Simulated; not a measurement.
# Hf4F8, r2SCAN: a self-consistent calculation at fixed positions

Program: an electronic-structure code (development build), plane waves with its own PAW datasets. The cell is a known structure type with other elements put in, then strained and with its atoms displaced. It was generated, and needn't be a real material.

## Input

Lengths are in Å, energies in eV and positions fractional. Keys for the starting density, mixing and convergence are left out.

```yaml
crystal:
  lattice:
    - [5.285629, 0.000739, -0.073412]
    - [0.000745, 5.344573, 0.094665]
    - [-0.927932, 0.096218, 5.500527]
  atoms:
    - { symbol: Hf, position: [0.266858, 0.03164, 0.243273] }
    - { symbol: Hf, position: [0.698666, 0.54562, 0.286291] }
    - { symbol: Hf, position: [0.740177, 0.981131, 0.792526] }
    - { symbol: Hf, position: [0.260333, 0.439296, 0.736322] }
    - { symbol: F, position: [0.123924, 0.343874, 0.345128] }
    - { symbol: F, position: [0.943294, 0.799303, 0.139537] }
    - { symbol: F, position: [0.953513, 0.676074, 0.670324] }
    - { symbol: F, position: [0.058105, 0.15713, 0.853063] }
    - { symbol: F, position: [0.448185, 0.818903, 0.49967] }
    - { symbol: F, position: [0.538286, 0.247743, 0.014688] }
    - { symbol: F, position: [0.54735, 0.277843, 0.522715] }
    - { symbol: F, position: [0.440775, 0.766025, 0.011346] }
kpoints:
  mp_grid: { grid: [4, 4, 4], shift: [0.5, 0.5, 0.5] }
magnetization:
  spin_polarized: false
scf:
  occupations: { method: fermi_dirac }
  lower_state_search: "off"
hamiltonian:
  pseudopotentials: { kind: paw }
  xc: r2scan
basis:
  ecutwfc: 500
```

## Result

- Free energy: -69412.4472 eV per cell, -5784.3706 eV per atom (its zero depends on the PAW datasets)
- Energy extrapolated to zero smearing: -69412.3080 eV per cell
- Valence electrons: 160
- k-points at the start of the run: 32
- Spin: not polarised

Electrons near each atom are the smooth valence density's integral over a sphere (radii in Å: Hf 1.40, F 0.96). The spheres may overlap, only waves up to 11 Å⁻¹ are summed, and the values aren't ionic charges.

| Atom | Electrons |
|---|---|
| Hf 1 | 24.38 |
| Hf 2 | 24.00 |
| Hf 3 | 24.23 |
| Hf 4 | 24.22 |
| F 5 | 6.83 |
| F 6 | 6.83 |
| F 7 | 6.81 |
| F 8 | 6.91 |
| F 9 | 6.87 |
| F 10 | 6.81 |
| F 11 | 6.82 |
| F 12 | 6.79 |

Long-wave Fourier components of the smooth valence density, as its integral over the cell times exp(-iG·r), in electrons:

| h k l | d, Å | Re | Im |
|---|---|---|---|
| 0 0 1 | 5.484 | 1.15 | 0.06 |
| 0 1 0 | 5.342 | 3.29 | -3.18 |
| 1 0 0 | 5.200 | -13.9 | -4.62 |
| 1 0 -1 | 4.167 | 5.61 | -4.79 |
| 0 1 1 | 3.896 | 24.1 | 2.31 |
| 0 1 -1 | 3.761 | 10.1 | 0.01 |
| 1 1 0 | 3.738 | -18.8 | 2.40 |
| 1 -1 0 | 3.714 | 22.4 | -1.51 |
| 1 0 1 | 3.474 | 0.08 | 9.91 |
| 1 -1 -1 | 3.321 | 65.8 | 9.29 |
| 1 1 -1 | 3.252 | 71.5 | 7.83 |
| 1 1 1 | 2.948 | -56.9 | 4.47 |
| 1 -1 1 | 2.877 | -55.2 | 2.02 |
| 0 0 2 | 2.742 | -48.0 | 8.60 |

This state isn't known to be the ground state.
